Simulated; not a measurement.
# Sn4Pd4Gd4, a composed functional: a self-consistent calculation at fixed positions

Program: an electronic-structure code (development build), plane waves with its own PAW datasets. The cell matches entry 1522798 of the Crystallography Open Database, at 0.965 times its volume per atom.

## Input

Lengths are in Å, energies in eV and positions fractional. Keys for the starting density, mixing and convergence are left out.

```yaml
crystal:
  lattice:
    - [7.16922002, 0.0, 0.0]
    - [0.0, 4.55414472, 0.0]
    - [0.0, 0.0, 7.83237781]
  atoms:
    - { symbol: Sn, position: [0.301, 0.25, 0.41] }
    - { symbol: Sn, position: [0.199, 0.75, 0.91] }
    - { symbol: Sn, position: [0.801, 0.25, 0.09] }
    - { symbol: Sn, position: [0.699, 0.75, 0.59] }
    - { symbol: Pd, position: [0.199, 0.25, 0.09], spin: 1.0 }
    - { symbol: Pd, position: [0.301, 0.75, 0.59], spin: -1.0 }
    - { symbol: Pd, position: [0.699, 0.25, 0.41], spin: 1.0 }
    - { symbol: Pd, position: [0.801, 0.75, 0.91], spin: -1.0 }
    - { symbol: Gd, position: [0.0, 0.25, 0.7], spin: 7.0 }
    - { symbol: Gd, position: [0.5, 0.75, 0.2], spin: -7.0 }
    - { symbol: Gd, position: [0.5, 0.25, 0.8], spin: 7.0 }
    - { symbol: Gd, position: [0.0, 0.75, 0.3], spin: -7.0 }
kpoints:
  mp_grid: { grid: [3, 4, 3], shift: [0.5, 0.5, 0.0] }
magnetization:
  spin_polarized: true
scf:
  occupations: { method: fermi_dirac, width: 0.0543 }
hamiltonian:
  pseudopotentials: { kind: paw }
  xc:
    exchange: { pbe: { weight: 1.0, kappa: 0.502, mu: 0.1023 } }
    correlation: { pbe: 1.0 }
basis:
  ecutwfc: 420
```

## Result

- Free energy: -87944.1505 eV per cell, -7328.6792 eV per atom (its zero depends on the PAW datasets)
- Energy extrapolated to zero smearing: -87944.1124 eV per cell
- Valence electrons: 200
- k-points at the start of the run: 8
- Spin: collinear
- Total spin moment of the cell: about 0.0 μB

Electrons near each atom are the smooth valence density's integral over a sphere (radii in Å: Sn 1.40, Pd 1.40, Gd 1.40). The spheres may overlap, only waves up to 11 Å⁻¹ are summed, and the values aren't ionic charges. The spin moments are the program's own, from other spheres that don't overlap.

| Atom | Electrons | Spin moment, μB |
|---|---|---|
| Sn 1 | 12.50 | 0.00 |
| Sn 2 | 12.50 | 0.00 |
| Sn 3 | 12.50 | 0.00 |
| Sn 4 | 12.50 | 0.00 |
| Pd 5 | 17.42 | -0.01 |
| Pd 6 | 17.42 | 0.01 |
| Pd 7 | 17.42 | -0.01 |
| Pd 8 | 17.42 | 0.01 |
| Gd 9 | 15.71 | 6.99 |
| Gd 10 | 15.71 | -6.99 |
| Gd 11 | 15.71 | 6.99 |
| Gd 12 | 15.71 | -6.99 |

Long-wave Fourier components of the smooth valence density, as its integral over the cell times exp(-iG·r), in electrons:

| h k l | d, Å | Re | Im |
|---|---|---|---|
| 1 0 1 | 5.288 | 10.7 | 0.00 |
| 1 0 -1 | 5.288 | 10.7 | 0.00 |
| 0 1 1 | 3.937 | -3.02 | 0.00 |
| 0 1 -1 | 3.937 | 3.02 | 0.00 |
| 0 0 2 | 3.916 | -0.37 | 0.00 |
| 2 0 0 | 3.585 | -24.7 | 0.00 |
| 1 1 1 | 3.451 | -12.0 | 0.00 |
| 1 1 -1 | 3.451 | -12.0 | 0.00 |
| 1 -1 1 | 3.451 | 12.0 | 0.00 |
| 1 -1 -1 | 3.451 | 12.0 | 0.00 |
| 1 0 2 | 3.437 | -12.9 | 0.00 |
| 1 0 -2 | 3.437 | 12.9 | 0.00 |
| 2 0 1 | 3.260 | -4.62 | 0.00 |
| 2 0 -1 | 3.260 | 4.62 | 0.00 |

This state isn't known to be the ground state.
